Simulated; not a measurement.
# As2Zn2Ca, HSE06: a self-consistent calculation at fixed positions

Program: an electronic-structure code (development build), plane waves with its own PAW datasets. The cell is a crystal's, with a point defect. It was generated, and needn't be a real material.

## Input

Lengths are in Å, energies in eV and positions fractional. Keys for the starting density, mixing and convergence are left out.

```yaml
crystal:
  lattice:
    - [4.193152, -0.06701, 0.002572]
    - [-2.154608, 3.702313, 0.019136]
    - [0.004332, 0.039718, 6.655399]
  atoms:
    - { symbol: As, position: [0.32404, 0.655578, 0.261332] }
    - { symbol: As, position: [0.667247, 0.338252, 0.736783] }
    - { symbol: Zn, position: [0.008597, 0.999445, 0.003013] }
    - { symbol: Zn, position: [0.329744, 0.658759, 0.631648] }
    - { symbol: Ca, position: [0.678361, 0.334515, 0.369813] }
kpoints:
  mp_grid: { grid: [3, 3, 2], shift: [0, 0, 0] }
magnetization:
  spin_polarized: false
scf:
  occupations: { method: gaussian, width: 0.2159 }
hamiltonian:
  pseudopotentials: { kind: paw }
  xc: hse06
basis:
  ecutwfc: 420
```

## Result

The hybrid ran on the mesh above. Its free energy and density were then corrected to a 5×5×3 mesh, by adding the change that a PBE run showed between the two meshes.

- Free energy: -18170.2895 eV per cell, -3634.0579 eV per atom (its zero depends on the PAW datasets)
- Valence electrons: 64
- k-points at the start of the run: 10
- Spin: not polarised

Electrons near each atom are the smooth valence density's integral over a sphere (radii in Å: As 1.40, Zn 1.40, Ca 1.40). The spheres may overlap, only waves up to 11 Å⁻¹ are summed, and the values aren't ionic charges.

| Atom | Electrons |
|---|---|
| As 1 | 14.39 |
| As 2 | 14.27 |
| Zn 3 | 10.76 |
| Zn 4 | 11.41 |
| Ca 5 | 9.01 |

Long-wave Fourier components of the smooth valence density, as its integral over the cell times exp(-iG·r), in electrons:

| h k l | d, Å | Re | Im |
|---|---|---|---|
| 0 0 1 | 6.655 | -4.50 | 1.51 |
| 1 -1 0 | 3.690 | -9.95 | 2.08 |
| 0 1 0 | 3.667 | -11.5 | 1.94 |
| 1 0 0 | 3.590 | -8.77 | -3.03 |
| 0 0 2 | 3.328 | -13.6 | -3.36 |
| 1 -1 -1 | 3.233 | 5.38 | -1.53 |
| 0 1 1 | 3.228 | 23.5 | -2.39 |
| 1 -1 1 | 3.221 | 23.8 | -2.85 |
| 0 1 -1 | 3.196 | 6.30 | -0.19 |
| 1 0 1 | 3.169 | 5.04 | -0.90 |
| 1 0 -1 | 3.151 | 22.8 | 2.85 |
| 0 1 2 | 2.479 | 25.3 | 1.30 |
| 1 -1 -2 | 2.477 | 8.15 | -1.44 |
| 1 -1 2 | 2.466 | 24.2 | -0.02 |

This state isn't known to be the ground state.
